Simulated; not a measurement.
# Fe2Pr, PBE: a self-consistent calculation at fixed positions

Program: an electronic-structure code (development build), plane waves with its own PAW datasets. The cell is a known structure type with other elements put in, at an estimated volume. It was generated, and needn't be a real material.

## Input

Lengths are in Å, energies in eV and positions fractional. Keys for the starting density, mixing and convergence are left out.

```yaml
crystal:
  lattice:
    - [2.003374, 3.469944, 0.0]
    - [-2.003374, 3.469944, 0.0]
    - [0.0, 0.0, 4.007681]
  atoms:
    - { symbol: Fe, position: [0.3333, 0.3334, 0.5], spin: 3.61, spin_axis: [0.19668, 0.34823, 0.91654] }
    - { symbol: Fe, position: [0.6666, 0.6667, 0.5], spin: 3.61, spin_axis: [-0.27844, -0.84745, -0.45199] }
    - { symbol: Pr, position: [0.0, 0.0, 0.0] }
kpoints:
  mp_grid: { grid: [5, 5, 5], shift: [0.0, 0.0, 0.5] }
magnetization:
  noncollinear: true
  spin_orbit: false
scf:
  occupations: { method: fermi_dirac, width: 0.0582 }
hamiltonian:
  pseudopotentials: { kind: paw }
  xc: pbe
basis:
  ecutwfc: 420
```

## Result

The moments were held by a constraint that the input above leaves out: spin_locking {"lock_directions": true}.

- Free energy: -15894.7891 eV per cell, -5298.2630 eV per atom (its zero depends on the PAW datasets)
- Energy extrapolated to zero smearing: -15894.7188 eV per cell
- Valence electrons: 45
- k-points at the start of the run: 27
- Spin: spinor wavefunctions
- Total spin moment of the cell: about (0.1, 0.9, -0.9) μB

Electrons near each atom are the smooth valence density's integral over a sphere (radii in Å: Fe 1.40, Pr 1.40). The spheres may overlap, only waves up to 11 Å⁻¹ are summed, and the values aren't ionic charges. The spin moments are the program's own, under a smooth weight round each atom that overlaps its neighbours', so an atom can show some of a neighbour's spin and they needn't add up to the total.

| Atom | Electrons | Spin moment (x, y, z), μB |
|---|---|---|
| Fe 1 | 15.84 | 0.21, 0.38, 0.98 |
| Fe 2 | 15.84 | -0.30, -0.90, -0.49 |
| Pr 3 | 10.47 | 0.20, 1.25, -1.17 |

Long-wave Fourier components of the smooth valence density, as its integral over the cell times exp(-iG·r), in electrons:

| h k l | d, Å | Re | Im |
|---|---|---|---|
| 0 0 1 | 4.008 | -18.4 | 0.00 |
| 1 0 0 | 3.470 | -5.59 | 0.00 |
| 0 1 0 | 3.470 | -5.59 | 0.00 |
| 1 1 0 | 3.470 | -5.59 | 0.00 |
| 1 0 1 | 2.623 | 15.0 | 0.00 |
| 1 0 -1 | 2.623 | 15.0 | 0.00 |
| 0 1 1 | 2.623 | 15.0 | 0.00 |
| 0 1 -1 | 2.623 | 15.0 | 0.00 |
| 1 1 1 | 2.623 | 15.0 | 0.00 |
| 1 1 -1 | 2.623 | 15.0 | 0.00 |
| 0 0 2 | 2.004 | 19.2 | 0.00 |
| 1 -1 0 | 2.003 | 19.2 | 0.01 |
| 1 2 0 | 2.003 | 19.2 | -0.01 |
| 2 1 0 | 2.003 | 19.2 | 0.01 |

An open f shell has many self-consistent states, and a run often ends in a higher one.
